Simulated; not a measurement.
# K2Pd2Na2H6, r2SCAN: a self-consistent calculation at fixed positions

Program: an electronic-structure code (development build), plane waves with its own PAW datasets. The cell is a known structure type with other elements put in, then strained and with its atoms displaced. It was generated, and needn't be a real material.

## Input

Lengths are in Å, energies in eV and positions fractional. Keys for the starting density, mixing and convergence are left out.

```yaml
crystal:
  lattice:
    - [3.033413, 5.203594, 0.011445]
    - [-2.801782, 5.069863, 0.021483]
    - [-0.010059, 0.019051, 6.132697]
  atoms:
    - { symbol: K, position: [0.630767, 0.66988, 0.240722] }
    - { symbol: K, position: [0.308551, 0.354048, 0.722386] }
    - { symbol: Pd, position: [0.334759, 0.354824, 0.263245] }
    - { symbol: Pd, position: [0.645048, 0.651803, 0.764125] }
    - { symbol: Na, position: [0.99494, 0.009618, 0.038569] }
    - { symbol: Na, position: [0.980913, 0.021309, 0.509821] }
    - { symbol: H, position: [0.170096, 0.168929, 0.253682] }
    - { symbol: H, position: [0.813071, 0.332973, 0.740851] }
    - { symbol: H, position: [0.693885, 0.158783, 0.196247] }
    - { symbol: H, position: [0.851698, 0.859949, 0.73957] }
    - { symbol: H, position: [0.168437, 0.675512, 0.286847] }
    - { symbol: H, position: [0.319174, 0.864666, 0.730066] }
kpoints:
  mp_grid: { grid: [4, 4, 3], shift: [0.5, 0.5, 0.5] }
magnetization:
  spin_polarized: false
scf:
  occupations: { method: fermi_dirac }
  lower_state_search: "off"
hamiltonian:
  pseudopotentials: { kind: paw }
  xc: r2scan
basis:
  ecutwfc: 500
```

## Result

- Free energy: -20129.2670 eV per cell, -1677.4389 eV per atom (its zero depends on the PAW datasets)
- Energy extrapolated to zero smearing: -20129.1679 eV per cell
- Valence electrons: 78
- k-points at the start of the run: 24
- Spin: not polarised

Electrons near each atom are the smooth valence density's integral over a sphere (radii in Å: K 1.40, Pd 1.40, Na 1.40, H 0.66). The spheres may overlap, only waves up to 11 Å⁻¹ are summed, and the values aren't ionic charges.

| Atom | Electrons |
|---|---|
| K 1 | 7.88 |
| K 2 | 7.89 |
| Pd 3 | 17.36 |
| Pd 4 | 17.35 |
| Na 5 | 8.38 |
| Na 6 | 8.37 |
| H 7 | 0.64 |
| H 8 | 0.71 |
| H 9 | 0.65 |
| H 10 | 0.60 |
| H 11 | 0.71 |
| H 12 | 0.66 |

Long-wave Fourier components of the smooth valence density, as its integral over the cell times exp(-iG·r), in electrons:

| h k l | d, Å | Re | Im |
|---|---|---|---|
| 0 0 1 | 6.133 | -1.16 | -1.47 |
| 1 0 0 | 5.172 | -7.88 | -1.28 |
| 1 1 0 | 5.133 | 0.94 | -1.34 |
| 0 1 0 | 4.974 | -9.01 | -0.72 |
| 1 0 1 | 3.954 | -14.5 | 2.24 |
| 1 0 -1 | 3.954 | 13.6 | 3.89 |
| 1 1 1 | 3.949 | 16.5 | -4.67 |
| 1 1 -1 | 3.924 | -15.8 | -2.15 |
| 0 1 1 | 3.875 | -12.7 | 1.73 |
| 0 1 -1 | 3.851 | 13.6 | 4.41 |
| 0 0 2 | 3.066 | -24.8 | -2.74 |
| 2 1 0 | 3.011 | 43.7 | 6.92 |
| 1 -1 0 | 2.915 | 43.7 | 6.67 |
| 1 2 0 | 2.894 | 42.9 | -0.59 |

This state isn't known to be the ground state.
